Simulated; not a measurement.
# NaS2Cr, r2SCAN: a self-consistent calculation at fixed positions

Program: an electronic-structure code (development build), plane waves with its own PAW datasets. The cell matches entry 1538537 of the Crystallography Open Database, at 1.020 times its volume per atom.

## Input

Lengths are in Å, energies in eV and positions fractional. Keys for the starting density, mixing and convergence are left out.

```yaml
crystal:
  lattice:
    - [1.77872817, 1.02695128, 6.53979058]
    - [-1.77872817, 1.02695128, 6.53979058]
    - [0.0, -2.05390255, 6.53979058]
  atoms:
    - { symbol: Na, position: [0.5, 0.5, 0.5] }
    - { symbol: S, position: [0.263, 0.263, 0.263] }
    - { symbol: S, position: [0.737, 0.737, 0.737] }
    - { symbol: Cr, position: [0.0, 0.0, 0.0] }
kpoints:
  mp_grid: { grid: [6, 6, 6], shift: [0.5, 0.5, 0.5] }
magnetization:
  spin_polarized: false
scf:
  occupations: { method: gaussian, width: 0.0436 }
  lower_state_search: "off"
hamiltonian:
  pseudopotentials: { kind: paw }
  xc: r2scan
basis:
  ecutwfc: 500
```

## Result

- Free energy: -6685.5918 eV per cell, -1671.3979 eV per atom (its zero depends on the PAW datasets)
- Energy extrapolated to zero smearing: -6685.5860 eV per cell
- Valence electrons: 35
- k-points at the start of the run: 28
- Spin: not polarised

Electrons near each atom are the smooth valence density's integral over a sphere (radii in Å: Na 1.40, S 1.32, Cr 1.40). The spheres may overlap, only waves up to 11 Å⁻¹ are summed, and the values aren't ionic charges.

| Atom | Electrons |
|---|---|
| Na 1 | 8.33 |
| S 2 | 5.40 |
| S 3 | 5.40 |
| Cr 4 | 13.19 |

Long-wave Fourier components of the smooth valence density, as its integral over the cell times exp(-iG·r), in electrons:

| h k l | d, Å | Re | Im |
|---|---|---|---|
| 1 1 1 | 6.540 | 6.88 | 0.00 |
| 2 2 2 | 3.270 | 11.2 | 0.00 |
| 0 1 0 | 3.044 | 2.28 | 0.00 |
| 1 0 0 | 3.044 | 2.28 | 0.00 |
| 0 0 1 | 3.044 | 2.28 | 0.00 |
| 0 1 1 | 2.939 | 10.7 | 0.00 |
| 1 0 1 | 2.939 | 10.7 | 0.00 |
| 1 1 0 | 2.939 | 10.7 | 0.00 |
| 1 1 2 | 2.609 | 18.4 | 0.00 |
| 1 2 1 | 2.609 | 18.4 | 0.00 |
| 2 1 1 | 2.609 | 18.4 | 0.00 |
| 2 1 2 | 2.423 | 0.61 | 0.00 |
| 1 2 2 | 2.423 | 0.61 | 0.00 |
| 2 2 1 | 2.423 | 0.61 | 0.00 |

This state isn't known to be the ground state.
